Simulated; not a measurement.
# BaB2O6, HSE06: a self-consistent calculation at fixed positions

Program: an electronic-structure code (development build), plane waves with its own PAW datasets. The cell is a crystal's, with a point defect. It was generated, and needn't be a real material.

## Input

Lengths are in Å, energies in eV and positions fractional. Keys for the starting density, mixing and convergence are left out.

```yaml
crystal:
  lattice:
    - [2.431606, 4.222559, 0.017446]
    - [-2.455971, 4.236626, 0.009491]
    - [-2.439195, 1.433812, 5.346071]
  atoms:
    - { symbol: Ba, position: [0.013432, 0.013382, 0.004813] }
    - { symbol: B, position: [0.812846, 0.458372, 0.315758] }
    - { symbol: B, position: [0.236022, 0.512059, 0.681957] }
    - { symbol: O, position: [0.102254, 0.283975, 0.286848] }
    - { symbol: O, position: [0.621998, 0.795097, 0.275662] }
    - { symbol: O, position: [0.574206, 0.329688, 0.293306] }
    - { symbol: O, position: [0.902017, 0.689472, 0.74063] }
    - { symbol: O, position: [0.377845, 0.196388, 0.743805] }
    - { symbol: O, position: [0.426682, 0.635761, 0.719175] }
kpoints:
  mp_grid: { grid: [3, 3, 2], shift: [0, 0, 0] }
magnetization:
  spin_polarized: false
scf:
  occupations: { method: methfessel_paxton, width: 0.0174 }
hamiltonian:
  pseudopotentials: { kind: paw }
  xc: hse06
basis:
  ecutwfc: 420
```

## Result

The hybrid ran on the mesh above. Its free energy and density were then corrected to a 5×5×4 mesh, by adding the change that a PBE run showed between the two meshes.

- Free energy: -9661.6597 eV per cell, -1073.5177 eV per atom (its zero depends on the PAW datasets)
- Valence electrons: 52
- k-points at the start of the run: 10
- Spin: not polarised

Electrons near each atom are the smooth valence density's integral over a sphere (radii in Å: Ba 1.40, B 1.15, O 0.95). The spheres may overlap, only waves up to 11 Å⁻¹ are summed, and the values aren't ionic charges.

| Atom | Electrons |
|---|---|
| Ba 1 | 7.36 |
| B 2 | 5.22 |
| B 3 | 5.53 |
| O 4 | 5.78 |
| O 5 | 5.71 |
| O 6 | 5.42 |
| O 7 | 5.50 |
| O 8 | 5.88 |
| O 9 | 5.61 |

Long-wave Fourier components of the smooth valence density, as its integral over the cell times exp(-iG·r), in electrons:

| h k l | d, Å | Re | Im |
|---|---|---|---|
| 0 0 1 | 5.346 | -0.17 | 0.09 |
| 0 1 1 | 4.102 | -0.64 | -1.29 |
| 1 0 0 | 4.088 | -2.31 | -0.73 |
| 1 1 0 | 4.083 | -3.50 | -0.82 |
| 1 1 1 | 3.751 | -4.08 | -0.33 |
| 0 1 0 | 3.749 | -3.75 | -1.54 |
| 1 0 -1 | 3.726 | -2.00 | 0.23 |
| 1 0 1 | 2.916 | 11.3 | -0.80 |
| 0 1 2 | 2.914 | 13.2 | -0.03 |
| 1 1 -1 | 2.900 | 10.7 | -0.03 |
| 0 0 2 | 2.673 | -21.4 | 2.66 |
| 1 1 2 | 2.563 | 11.0 | -2.29 |
| 0 1 -1 | 2.558 | 10.5 | 1.68 |
| 1 0 -2 | 2.546 | 10.3 | 0.09 |

This state isn't known to be the ground state.
